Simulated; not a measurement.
# Bi2Mg2BaAu2Ca4N2, r2SCAN: a self-consistent calculation at fixed positions

Program: an electronic-structure code (development build), plane waves with its own PAW datasets. The cell is a stack of two films. It was generated, and needn't be a real material.

## Input

Lengths are in Å, energies in eV and positions fractional. Keys for the starting density, mixing and convergence are left out.

```yaml
crystal:
  lattice:
    - [4.329254, -0.03499, 0.156069]
    - [2.088909, 8.825927, 0.05601]
    - [0.33503, -0.021849, 9.213427]
  atoms:
    - { symbol: Bi, position: [0.587345, 0.619236, 0.274176] }
    - { symbol: Bi, position: [0.829563, 0.069575, 0.209231] }
    - { symbol: Mg, position: [0.423915, 0.902078, 0.096666] }
    - { symbol: Mg, position: [0.979805, 0.771542, 0.371407] }
    - { symbol: Ba, position: [0.227011, 0.336245, 0.241475] }
    - { symbol: Au, position: [0.180771, 0.318018, 0.619754] }
    - { symbol: Au, position: [0.098122, 0.488225, 0.838103] }
    - { symbol: Ca, position: [0.348044, 0.96408, 0.624811] }
    - { symbol: Ca, position: [0.930392, 0.823629, 0.837968] }
    - { symbol: "N", position: [0.925942, 0.801678, 0.622771] }
    - { symbol: "N", position: [0.355664, 0.011887, 0.840008] }
    - { symbol: Ca, position: [0.534891, 0.599311, 0.615951] }
    - { symbol: Ca, position: [0.767808, 0.179493, 0.843976] }
kpoints:
  mp_grid: { grid: [4, 2, 2], shift: [0.0, 0.0, 0.5] }
magnetization:
  spin_polarized: false
scf:
  occupations: { method: gaussian, width: 0.0269 }
  lower_state_search: "off"
hamiltonian:
  pseudopotentials: { kind: paw }
  xc: r2scan
basis:
  ecutwfc: 500
```

## Result

- Free energy: -69028.9096 eV per cell, -5309.9161 eV per atom (its zero depends on the PAW datasets)
- Energy extrapolated to zero smearing: -69028.9082 eV per cell
- Valence electrons: 148
- k-points at the start of the run: 8
- Spin: not polarised

Electrons near each atom are the smooth valence density's integral over a sphere (radii in Å: Bi 1.40, Mg 1.40, Ba 1.40, Au 1.40, Ca 1.40, N 1.02). The spheres may overlap, only waves up to 11 Å⁻¹ are summed, and the values aren't ionic charges.

| Atom | Electrons |
|---|---|
| Bi 1 | 13.15 |
| Bi 2 | 13.10 |
| Mg 3 | 8.86 |
| Mg 4 | 9.02 |
| Ba 5 | 7.41 |
| Au 6 | 17.92 |
| Au 7 | 17.92 |
| Ca 8 | 8.76 |
| Ca 9 | 8.84 |
| N 10 | 4.75 |
| N 11 | 4.71 |
| Ca 12 | 8.37 |
| Ca 13 | 8.35 |

Long-wave Fourier components of the smooth valence density, as its integral over the cell times exp(-iG·r), in electrons:

| h k l | d, Å | Re | Im |
|---|---|---|---|
| 0 0 1 | 9.195 | -4.90 | 14.9 |
| 0 1 0 | 8.842 | -2.37 | 4.97 |
| 0 1 -1 | 6.386 | -0.04 | 6.74 |
| 0 1 1 | 6.361 | 20.7 | -12.8 |
| 0 0 2 | 4.598 | -37.1 | -5.61 |
| 0 2 0 | 4.421 | 5.96 | 7.57 |
| 1 0 0 | 4.213 | 13.5 | -10.9 |
| 1 1 0 | 4.181 | -19.4 | 5.27 |
| 0 1 -2 | 4.086 | 15.6 | 14.5 |
| 0 1 2 | 4.073 | -5.38 | -9.24 |
| 0 2 -1 | 3.991 | 33.9 | -6.94 |
| 0 2 1 | 3.978 | 1.53 | 2.83 |
| 1 0 1 | 3.938 | 20.4 | 22.3 |
| 1 1 1 | 3.909 | -3.11 | -16.2 |

This state isn't known to be the ground state.
